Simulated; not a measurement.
# Tl4Zr2Se6, PBEsol: a self-consistent calculation at fixed positions

Program: an electronic-structure code (development build), plane waves with its own PAW datasets. The cell is a known structure type with other elements put in, at an estimated volume. It was generated, and needn't be a real material.

## Input

Lengths are in Å, energies in eV and positions fractional. Keys for the starting density, mixing and convergence are left out.

```yaml
crystal:
  lattice:
    - [8.15128, 0.0, 0.0]
    - [0.0, 3.877056, 0.0]
    - [-1.376725, 0.0, 10.491199]
  atoms:
    - { symbol: Tl, position: [0.06374, 0.25, 0.66029] }
    - { symbol: Tl, position: [0.93626, 0.75, 0.33971] }
    - { symbol: Tl, position: [0.75009, 0.25, 0.00227] }
    - { symbol: Tl, position: [0.24991, 0.75, 0.99773] }
    - { symbol: Zr, position: [0.41111, 0.25, 0.33548] }
    - { symbol: Zr, position: [0.58889, 0.75, 0.66452] }
    - { symbol: Se, position: [0.1362, 0.25, 0.1927] }
    - { symbol: Se, position: [0.8638, 0.75, 0.8073] }
    - { symbol: Se, position: [0.4565, 0.25, 0.7868] }
    - { symbol: Se, position: [0.5435, 0.75, 0.2132] }
    - { symbol: Se, position: [0.6888, 0.25, 0.51506] }
    - { symbol: Se, position: [0.3112, 0.75, 0.48494] }
kpoints:
  mp_grid: { grid: [3, 5, 2], shift: [0.0, 0.0, 0.5] }
magnetization:
  spin_polarized: false
scf:
  occupations: { method: methfessel_paxton, width: 0.2871 }
  lower_state_search: "off"
hamiltonian:
  pseudopotentials: { kind: paw }
  xc: pbesol
basis:
  ecutwfc: 420
```

## Result

- Free energy: -85995.4901 eV per cell, -7166.2908 eV per atom (its zero depends on the PAW datasets)
- Energy extrapolated to zero smearing: -85995.4944 eV per cell
- Valence electrons: 172
- k-points at the start of the run: 9
- Spin: not polarised

Electrons near each atom are the smooth valence density's integral over a sphere (radii in Å: Tl 1.40, Zr 1.40, Se 1.40). The spheres may overlap, only waves up to 11 Å⁻¹ are summed, and the values aren't ionic charges.

| Atom | Electrons |
|---|---|
| Tl 1 | 11.16 |
| Tl 2 | 11.16 |
| Tl 3 | 11.17 |
| Tl 4 | 11.17 |
| Zr 5 | 10.04 |
| Zr 6 | 10.04 |
| Se 7 | 15.06 |
| Se 8 | 15.06 |
| Se 9 | 15.09 |
| Se 10 | 15.09 |
| Se 11 | 15.15 |
| Se 12 | 15.15 |

Long-wave Fourier components of the smooth valence density, as its integral over the cell times exp(-iG·r), in electrons:

| h k l | d, Å | Re | Im |
|---|---|---|---|
| 0 0 1 | 10.491 | -12.8 | 0.00 |
| 1 0 0 | 8.082 | -17.1 | 0.00 |
| 1 0 -1 | 6.848 | 26.3 | 0.00 |
| 1 0 1 | 6.034 | -7.91 | 0.00 |
| 0 0 2 | 5.246 | -15.6 | 0.00 |
| 1 0 -2 | 4.687 | 3.09 | 0.00 |
| 1 0 2 | 4.160 | -4.48 | 0.00 |
| 2 0 0 | 4.041 | 1.15 | 0.00 |
| 2 0 -1 | 3.947 | 6.77 | 0.00 |
| 0 1 1 | 3.637 | 4.74 | 0.00 |
| 0 1 -1 | 3.637 | -4.74 | 0.00 |
| 2 0 1 | 3.616 | -17.1 | 0.00 |
| 0 0 3 | 3.497 | -13.8 | 0.00 |
| 1 1 0 | 3.496 | 0.19 | 0.00 |

This state isn't known to be the ground state.
